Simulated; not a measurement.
# Ir4Sr2, revPBE: a self-consistent calculation at fixed positions

Program: an electronic-structure code (development build), plane waves with its own PAW datasets. The cell matches entry 2310983 of the Crystallography Open Database, at 1.003 times its volume per atom.

## Input

Lengths are in Å, energies in eV and positions fractional. Keys for the starting density, mixing and convergence are left out.

```yaml
crystal:
  lattice:
    - [0.0, 3.85381101, 3.85381101]
    - [3.85381101, 0.0, 3.85381101]
    - [3.85381101, 3.85381101, 0.0]
  atoms:
    - { symbol: Ir, position: [0.625, 0.625, 0.625], spin: 1, spin_axis: [0.70711, 0.70711, 0.0] }
    - { symbol: Ir, position: [0.125, 0.625, 0.625], spin: -1, spin_axis: [0.70711, 0.70711, 0.0] }
    - { symbol: Ir, position: [0.625, 0.625, 0.125], spin: 1, spin_axis: [0.70711, 0.70711, 0.0] }
    - { symbol: Ir, position: [0.625, 0.125, 0.625], spin: -1, spin_axis: [0.70711, 0.70711, 0.0] }
    - { symbol: Sr, position: [0.0, 0.0, 0.0] }
    - { symbol: Sr, position: [0.25, 0.25, 0.25] }
kpoints:
  mp_grid: { grid: [4, 4, 4], shift: [0.0, 0.0, 0.0] }
magnetization:
  noncollinear: true
  spin_orbit: false
scf:
  occupations: { method: fermi_dirac }
hamiltonian:
  pseudopotentials: { kind: paw }
  xc: revpbe
basis:
  ecutwfc: 420
```

## Result

- Free energy: -54879.0582 eV per cell, -9146.5097 eV per atom (its zero depends on the PAW datasets)
- Energy extrapolated to zero smearing: -54878.9685 eV per cell
- Valence electrons: 88
- k-points at the start of the run: 13
- Spin: spinor wavefunctions, with every site's spin moment under 0.01 μB

Electrons near each atom are the smooth valence density's integral over a sphere (radii in Å: Ir 1.40, Sr 1.40). The spheres may overlap, only waves up to 11 Å⁻¹ are summed, and the values aren't ionic charges.

| Atom | Electrons |
|---|---|
| Ir 1 | 15.99 |
| Ir 2 | 15.99 |
| Ir 3 | 15.99 |
| Ir 4 | 15.99 |
| Sr 5 | 8.24 |
| Sr 6 | 8.24 |

Long-wave Fourier components of the smooth valence density, as its integral over the cell times exp(-iG·r), in electrons:

| h k l | d, Å | Re | Im |
|---|---|---|---|
| 1 1 1 | 4.450 | -11.9 | -11.9 |
| 0 0 1 | 4.450 | -11.9 | 11.9 |
| 0 1 0 | 4.450 | -11.9 | 11.9 |
| 1 0 0 | 4.450 | -11.9 | 11.9 |
| 1 1 2 | 2.725 | 7.98 | 0.00 |
| 1 2 1 | 2.725 | 7.98 | 0.00 |
| 1 -1 0 | 2.725 | 7.98 | 0.00 |
| 2 1 1 | 2.725 | 7.98 | 0.00 |
| 0 1 -1 | 2.725 | 7.98 | 0.00 |
| 1 0 -1 | 2.725 | 7.98 | 0.00 |
| 0 2 1 | 2.324 | 13.5 | 13.5 |
| 1 2 0 | 2.324 | 13.5 | 13.5 |
| 1 2 2 | 2.324 | 13.5 | -13.5 |
| 1 -1 1 | 2.324 | 13.5 | -13.5 |

This state isn't known to be the ground state.
